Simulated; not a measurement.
# Ca3Re9, PBE: a self-consistent calculation at fixed positions

Program: an electronic-structure code (development build), plane waves with its own PAW datasets. The cell is a known structure type with other elements put in, at an estimated volume. It was generated, and needn't be a real material.

## Input

Lengths are in Å, energies in eV and positions fractional. Keys for the starting density, mixing and convergence are left out.

```yaml
crystal:
  lattice:
    - [6.242195, 0.0, 0.0]
    - [-3.121098, 5.405902, 0.0]
    - [0.0, -3.603931, 7.12104]
  atoms:
    - { symbol: Ca, position: [0.0, 0.0, 0.0] }
    - { symbol: Re, position: [0.5, 0.0, 0.0] }
    - { symbol: Re, position: [0.0, 0.5, 0.0] }
    - { symbol: Re, position: [0.5, 0.5, 0.0] }
    - { symbol: Ca, position: [0.21754, 0.43508, 0.65262] }
    - { symbol: Ca, position: [0.78246, 0.56492, 0.34738] }
    - { symbol: Re, position: [0.2964, 0.5928, 0.3309] }
    - { symbol: Re, position: [0.7381, 0.0345, 0.3309] }
    - { symbol: Re, position: [0.2964, 0.0345, 0.3309] }
    - { symbol: Re, position: [0.2619, 0.9655, 0.6691] }
    - { symbol: Re, position: [0.7036, 0.4072, 0.6691] }
    - { symbol: Re, position: [0.7036, 0.9655, 0.6691] }
kpoints:
  mp_grid: { grid: [4, 4, 3], shift: [0.0, 0.0, 0.0] }
magnetization:
  spin_polarized: false
scf:
  occupations: { method: fermi_dirac }
  lower_state_search: "off"
hamiltonian:
  pseudopotentials: { kind: paw }
  xc: pbe
basis:
  ecutwfc: 420
```

## Result

- Free energy: -103250.1928 eV per cell, -8604.1827 eV per atom (its zero depends on the PAW datasets)
- Energy extrapolated to zero smearing: -103249.8584 eV per cell
- Valence electrons: 165
- k-points at the start of the run: 17
- Spin: not polarised

Electrons near each atom are the smooth valence density's integral over a sphere (radii in Å: Ca 1.40, Re 1.40). The spheres may overlap, only waves up to 11 Å⁻¹ are summed, and the values aren't ionic charges.

| Atom | Electrons |
|---|---|
| Ca 1 | 8.71 |
| Re 2 | 13.30 |
| Re 3 | 13.30 |
| Re 4 | 13.30 |
| Ca 5 | 8.73 |
| Ca 6 | 8.73 |
| Re 7 | 13.42 |
| Re 8 | 13.42 |
| Re 9 | 13.42 |
| Re 10 | 13.42 |
| Re 11 | 13.42 |
| Re 12 | 13.42 |

Long-wave Fourier components of the smooth valence density, as its integral over the cell times exp(-iG·r), in electrons:

| h k l | d, Å | Re | Im |
|---|---|---|---|
| 0 0 1 | 7.121 | -0.20 | 0.00 |
| 0 1 -1 | 5.241 | -16.7 | 0.00 |
| 1 0 0 | 5.241 | -16.7 | 0.00 |
| 1 -1 0 | 5.241 | -16.7 | 0.00 |
| 1 0 -1 | 4.823 | 8.01 | 0.00 |
| 1 -1 1 | 4.823 | 8.01 | 0.00 |
| 0 1 0 | 4.823 | 8.01 | 0.00 |
| 1 0 1 | 3.799 | -3.82 | 0.00 |
| 0 1 -2 | 3.799 | -3.82 | 0.00 |
| 1 -1 -1 | 3.799 | -3.82 | 0.00 |
| 0 0 2 | 3.561 | 0.60 | 0.00 |
| 1 0 -2 | 3.352 | -0.30 | 0.00 |
| 1 -1 2 | 3.352 | -0.30 | 0.00 |
| 0 1 1 | 3.352 | -0.30 | 0.00 |

This state isn't known to be the ground state.
